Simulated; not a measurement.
# Cu4Sb4S8, a composed functional: a self-consistent calculation at fixed positions

Program: an electronic-structure code (development build), plane waves with its own PAW datasets. The cell matches entry 1011192 of the Crystallography Open Database, at 0.993 times its volume per atom.

## Input

Lengths are in Å, energies in eV and positions fractional. Keys for the starting density, mixing and convergence are left out.

```yaml
crystal:
  lattice:
    - [5.99391851, 0.0, 0.0]
    - [0.0, 3.7751311, 0.0]
    - [0.0, 0.0, 14.42211818]
  atoms:
    - { symbol: Cu, position: [0.75, 0.75, 0.175] }
    - { symbol: Cu, position: [0.75, 0.25, 0.675] }
    - { symbol: Cu, position: [0.25, 0.75, 0.325] }
    - { symbol: Cu, position: [0.25, 0.25, 0.825] }
    - { symbol: Sb, position: [0.228, 0.25, 0.0625] }
    - { symbol: Sb, position: [0.272, 0.75, 0.5625] }
    - { symbol: Sb, position: [0.728, 0.25, 0.4375] }
    - { symbol: Sb, position: [0.772, 0.75, 0.9375] }
    - { symbol: S, position: [0.625, 0.25, 0.097] }
    - { symbol: S, position: [0.875, 0.75, 0.597] }
    - { symbol: S, position: [0.125, 0.25, 0.403] }
    - { symbol: S, position: [0.375, 0.75, 0.903] }
    - { symbol: S, position: [0.125, 0.75, 0.175] }
    - { symbol: S, position: [0.375, 0.25, 0.675] }
    - { symbol: S, position: [0.625, 0.75, 0.325] }
    - { symbol: S, position: [0.875, 0.25, 0.825] }
kpoints:
  mp_grid: { grid: [3, 5, 2], shift: [0.5, 0.0, 0.0] }
magnetization:
  spin_polarized: false
scf:
  occupations: { method: cold, width: 0.2699 }
  lower_state_search: "off"
hamiltonian:
  pseudopotentials: { kind: paw }
  xc:
    exchange: { pbe: { weight: 1.0, kappa: 1.268, mu: 0.1936 } }
    correlation: pbesol
basis:
  ecutwfc: 420
```

## Result

- Free energy: -59614.4684 eV per cell, -3725.9043 eV per atom (its zero depends on the PAW datasets)
- Energy extrapolated to zero smearing: -59614.4684 eV per cell
- Valence electrons: 184
- k-points at the start of the run: 12
- Spin: not polarised

Electrons near each atom are the smooth valence density's integral over a sphere (radii in Å: Cu 1.40, Sb 1.40, S 1.32). The spheres may overlap, only waves up to 11 Å⁻¹ are summed, and the values aren't ionic charges.

| Atom | Electrons |
|---|---|
| Cu 1 | 18.79 |
| Cu 2 | 18.79 |
| Cu 3 | 18.79 |
| Cu 4 | 18.79 |
| Sb 5 | 13.01 |
| Sb 6 | 13.01 |
| Sb 7 | 13.01 |
| Sb 8 | 13.01 |
| S 9 | 5.43 |
| S 10 | 5.43 |
| S 11 | 5.43 |
| S 12 | 5.43 |
| S 13 | 5.45 |
| S 14 | 5.45 |
| S 15 | 5.45 |
| S 16 | 5.45 |

Long-wave Fourier components of the smooth valence density, as its integral over the cell times exp(-iG·r), in electrons:

| h k l | d, Å | Re | Im |
|---|---|---|---|
| 0 0 2 | 7.211 | -9.69 | 0.00 |
| 1 0 1 | 5.535 | 1.38 | 0.00 |
| 1 0 -1 | 5.535 | 1.38 | 0.00 |
| 1 0 2 | 4.609 | 23.8 | 0.00 |
| 1 0 -2 | 4.609 | -23.8 | 0.00 |
| 1 0 3 | 3.750 | -4.98 | 0.00 |
| 1 0 -3 | 3.750 | -4.98 | 0.00 |
| 0 1 1 | 3.652 | 45.0 | 0.00 |
| 0 1 -1 | 3.652 | -45.0 | 0.00 |
| 0 0 4 | 3.606 | -33.7 | 0.00 |
| 1 1 1 | 3.119 | -50.1 | 0.00 |
| 1 1 -1 | 3.119 | -50.1 | 0.00 |
| 1 -1 1 | 3.119 | 50.1 | 0.00 |
| 1 -1 -1 | 3.119 | 50.1 | 0.00 |

This state isn't known to be the ground state.
